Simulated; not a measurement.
# Ti2Fe4O8, r2SCAN: a self-consistent calculation at fixed positions

Program: an electronic-structure code (development build), plane waves with its own PAW datasets. The cell is a known structure type with other elements put in, at an estimated volume. It was generated, and needn't be a real material.

## Input

Lengths are in Å, energies in eV and positions fractional. Keys for the starting density, mixing and convergence are left out.

```yaml
crystal:
  lattice:
    - [0.0, 4.1048435, 4.1048435]
    - [4.1048435, 0.0, 4.1048435]
    - [4.1048435, 4.1048435, 0.0]
  atoms:
    - { symbol: Ti, position: [0.125, 0.125, 0.125] }
    - { symbol: Ti, position: [0.875, 0.875, 0.875] }
    - { symbol: Fe, position: [0.5, 0.5, 0.5] }
    - { symbol: Fe, position: [0.0, 0.5, 0.5] }
    - { symbol: Fe, position: [0.5, 0.5, 0.0] }
    - { symbol: Fe, position: [0.5, 0.0, 0.5] }
    - { symbol: O, position: [0.2665, 0.2665, 0.2665] }
    - { symbol: O, position: [0.2995, 0.7335, 0.7335] }
    - { symbol: O, position: [0.2665, 0.2665, 0.7005] }
    - { symbol: O, position: [0.7335, 0.2995, 0.7335] }
    - { symbol: O, position: [0.7005, 0.2665, 0.2665] }
    - { symbol: O, position: [0.7335, 0.7335, 0.7335] }
    - { symbol: O, position: [0.2665, 0.7005, 0.2665] }
    - { symbol: O, position: [0.7335, 0.7335, 0.2995] }
kpoints:
  mp_grid: { grid: [4, 4, 4], shift: [0.0, 0.0, 0.0] }
magnetization:
  spin_polarized: false
scf:
  occupations: { method: fermi_dirac }
  lower_state_search: "off"
hamiltonian:
  pseudopotentials: { kind: paw }
  xc: r2scan
basis:
  ecutwfc: 500
```

## Result

- Free energy: -27504.3957 eV per cell, -1964.5997 eV per atom (its zero depends on the PAW datasets)
- Energy extrapolated to zero smearing: -27504.3131 eV per cell
- Valence electrons: 136
- k-points at the start of the run: 8
- Spin: not polarised

Electrons near each atom are the smooth valence density's integral over a sphere (radii in Å: Ti 1.40, Fe 1.40, O 0.95). The spheres may overlap, only waves up to 11 Å⁻¹ are summed, and the values aren't ionic charges.

| Atom | Electrons |
|---|---|
| Ti 1 | 11.18 |
| Ti 2 | 11.18 |
| Fe 3 | 16.94 |
| Fe 4 | 16.94 |
| Fe 5 | 16.94 |
| Fe 6 | 16.94 |
| O 7 | 5.81 |
| O 8 | 5.81 |
| O 9 | 5.81 |
| O 10 | 5.81 |
| O 11 | 5.81 |
| O 12 | 5.81 |
| O 13 | 5.81 |
| O 14 | 5.81 |

Long-wave Fourier components of the smooth valence density, as its integral over the cell times exp(-iG·r), in electrons:

| h k l | d, Å | Re | Im |
|---|---|---|---|
| 0 0 1 | 4.740 | -20.9 | 0.00 |
| 0 1 0 | 4.740 | -20.9 | 0.00 |
| 1 0 0 | 4.740 | -20.9 | 0.00 |
| 1 1 1 | 4.740 | 20.9 | 0.00 |
| 0 1 -1 | 2.903 | 15.4 | 0.00 |
| 1 0 -1 | 2.903 | 15.4 | 0.00 |
| 1 1 2 | 2.903 | -15.4 | 0.00 |
| 1 2 1 | 2.903 | -15.4 | 0.00 |
| 1 -1 0 | 2.903 | 15.4 | 0.00 |
| 2 1 1 | 2.903 | -15.4 | 0.00 |
| 0 1 2 | 2.475 | -27.4 | 0.00 |
| 0 2 1 | 2.475 | -27.4 | 0.00 |
| 1 0 2 | 2.475 | -27.4 | 0.00 |
| 1 1 -1 | 2.475 | 27.4 | 0.00 |

This state isn't known to be the ground state.
